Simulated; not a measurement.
# Ni2O8Cr4, PBE +U: a self-consistent calculation at fixed positions

Program: an electronic-structure code (development build), plane waves with its own PAW datasets. The cell matches entry 1536758 of the Crystallography Open Database, at 0.999 times its volume per atom.

## Input

Lengths are in Å, energies in eV and positions fractional. Keys for the starting density, mixing and convergence are left out.

```yaml
crystal:
  lattice:
    - [-2.87893313, 2.87893313, 4.24842562]
    - [2.87893313, -2.87893313, 4.24842562]
    - [2.87893313, 2.87893313, -4.24842562]
  atoms:
    - { symbol: Ni, position: [0.0, 0.0, 0.0] }
    - { symbol: Ni, position: [0.75, 0.25, 0.5] }
    - { symbol: O, position: [0.631, 0.392, 0.239] }
    - { symbol: O, position: [0.142, 0.403, 0.261] }
    - { symbol: O, position: [0.153, 0.392, 0.761] }
    - { symbol: O, position: [0.142, 0.881, 0.739] }
    - { symbol: O, position: [0.119, 0.858, 0.261] }
    - { symbol: O, position: [0.608, 0.369, 0.761] }
    - { symbol: O, position: [0.597, 0.858, 0.739] }
    - { symbol: O, position: [0.608, 0.847, 0.239] }
    - { symbol: Cr, position: [0.875, 0.625, 0.25] }
    - { symbol: Cr, position: [0.375, 0.625, 0.25] }
    - { symbol: Cr, position: [0.375, 0.625, 0.75] }
    - { symbol: Cr, position: [0.375, 0.125, 0.75] }
kpoints:
  mp_grid: { grid: [4, 4, 5], shift: [0.5, 0.5, 0.0] }
magnetization:
  spin_polarized: true
scf:
  occupations: { method: fermi_dirac }
hamiltonian:
  pseudopotentials: { kind: paw }
  xc: pbe
  hubbard:
    projectors: atomic
    sites:
      - { species: Cr, l: d, u_eff: 1.99 }
      - { species: Ni, l: d, u_eff: 2.28 }
total_charge: 2
basis:
  ecutwfc: 420
```

## Result

- Free energy: -29748.2288 eV per cell, -2124.8735 eV per atom (its zero depends on the PAW datasets)
- Energy extrapolated to zero smearing: -29748.1675 eV per cell
- Valence electrons: 138
- k-points at the start of the run: 26
- Spin: collinear
- Total spin moment of the cell: about 6.0 μB

Electrons near each atom are the smooth valence density's integral over a sphere (radii in Å: Ni 1.38, O 0.95, Cr 1.40). The spheres may overlap, only waves up to 11 Å⁻¹ are summed, and the values aren't ionic charges. The spin moments are the program's own, from other spheres that don't overlap.

| Atom | Electrons | Spin moment, μB |
|---|---|---|
| Ni 1 | 17.72 | -1.69 |
| Ni 2 | 17.72 | -1.69 |
| O 3 | 5.70 | -0.17 |
| O 4 | 5.70 | -0.17 |
| O 5 | 5.70 | -0.17 |
| O 6 | 5.70 | -0.17 |
| O 7 | 5.70 | -0.17 |
| O 8 | 5.70 | -0.17 |
| O 9 | 5.70 | -0.17 |
| O 10 | 5.70 | -0.17 |
| Cr 11 | 13.96 | 2.27 |
| Cr 12 | 13.96 | 2.27 |
| Cr 13 | 13.96 | 2.27 |
| Cr 14 | 13.96 | 2.27 |

Long-wave Fourier components of the smooth valence density, as its integral over the cell times exp(-iG·r), in electrons:

| h k l | d, Å | Re | Im |
|---|---|---|---|
| 0 1 0 | 4.766 | -3.27 | 3.27 |
| 0 1 -1 | 4.766 | -3.27 | -3.27 |
| 1 0 0 | 4.766 | -3.27 | -3.27 |
| 1 0 -1 | 4.766 | -3.27 | 3.27 |
| 0 2 -1 | 2.939 | 27.0 | 0.00 |
| 1 1 0 | 2.939 | 27.0 | 0.00 |
| 1 1 -2 | 2.939 | 27.0 | 0.00 |
| 2 0 -1 | 2.939 | 27.0 | 0.00 |
| 1 -1 1 | 2.879 | 26.4 | 0.00 |
| 1 -1 -1 | 2.879 | 26.4 | 0.00 |
| 1 2 -2 | 2.542 | 21.2 | -21.2 |
| 1 2 -1 | 2.542 | 21.2 | 21.2 |
| 2 1 -2 | 2.542 | 21.2 | 21.2 |
| 2 1 -1 | 2.542 | 21.2 | -21.2 |

This state isn't known to be the ground state.
